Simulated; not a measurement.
# I6Tl2Pb2, PBEsol: a self-consistent calculation at fixed positions

Program: an electronic-structure code (development build), plane waves with its own PAW datasets. The cell is a slab in vacuum. It was generated, and needn't be a real material.

## Input

Lengths are in Å, energies in eV and positions fractional. Keys for the starting density, mixing and convergence are left out.

```yaml
crystal:
  lattice:
    - [4.413878, 0.0, 0.0]
    - [2.671488, -7.751027, 0.0]
    - [0.0, 0.0, 26.64719586]
  atoms:
    - { symbol: I, position: [0.879103, 0.184466, 0.68101709] }
    - { symbol: I, position: [0.060097, 0.865518, 0.45927355] }
    - { symbol: Tl, position: [0.204208, 0.521732, 0.67943127] }
    - { symbol: Tl, position: [0.724332, 0.51007, 0.45810403] }
    - { symbol: I, position: [0.639303, 0.72049, 0.31898291] }
    - { symbol: I, position: [0.331141, 0.312929, 0.54519904] }
    - { symbol: I, position: [0.351138, 0.296575, 0.37089347] }
    - { symbol: I, position: [0.626797, 0.739762, 0.59403056] }
    - { symbol: Pb, position: [0.991594, 0.007666, 0.34950515] }
    - { symbol: Pb, position: [0.951026, 0.025761, 0.56857096] }
kpoints:
  mp_grid: { grid: [4, 3, 1], shift: [0.5, 0.0, 0.0] }
magnetization:
  spin_polarized: false
scf:
  occupations: { method: methfessel_paxton, width: 0.0923 }
  lower_state_search: "off"
hamiltonian:
  pseudopotentials: { kind: paw }
  xc: pbesol
efield:
  axis: 3
  dipole_correction: true
basis:
  ecutwfc: 420
```

## Result

- Free energy: -90700.0513 eV per cell, -9070.0051 eV per atom (its zero depends on the PAW datasets)
- Energy extrapolated to zero smearing: -90700.0513 eV per cell
- Valence electrons: 156
- k-points at the start of the run: 6
- Spin: not polarised

Electrons near each atom are the smooth valence density's integral over a sphere (radii in Å: I 1.40, Tl 1.40, Pb 1.40). The spheres may overlap, only waves up to 11 Å⁻¹ are summed, and the values aren't ionic charges.

| Atom | Electrons |
|---|---|
| I 1 | 15.06 |
| I 2 | 15.08 |
| Tl 3 | 11.11 |
| Tl 4 | 11.12 |
| I 5 | 15.05 |
| I 6 | 15.08 |
| I 7 | 15.07 |
| I 8 | 15.07 |
| Pb 9 | 11.82 |
| Pb 10 | 11.85 |

Long-wave Fourier components of the smooth valence density, as the integral over the cell of the density times exp(-iG·r), in electrons:

| h k l | d, Å | Re | Im |
|---|---|---|---|
| 0 0 1 | 26.647 | -111 | 0.43 |
| 0 0 2 | 13.324 | 19.7 | -0.46 |
| 0 0 3 | 8.882 | 35.9 | 3.33 |
| 0 1 0 | 7.751 | 3.90 | -1.39 |
| 0 1 1 | 7.443 | 9.53 | -5.09 |
| 0 1 -1 | 7.443 | -17.6 | 5.60 |
| 0 1 2 | 6.700 | -3.84 | 5.65 |
| 0 1 -2 | 6.700 | 9.51 | -0.65 |
| 0 0 4 | 6.662 | -24.6 | -11.2 |
| 0 1 3 | 5.840 | -9.35 | 1.04 |
| 0 1 -3 | 5.840 | 12.1 | -10.7 |
| 0 0 5 | 5.329 | -12.0 | 18.3 |
| 0 1 4 | 5.052 | 3.64 | -9.50 |
| 0 1 -4 | 5.052 | -16.5 | 17.4 |

This state isn't known to be the ground state.
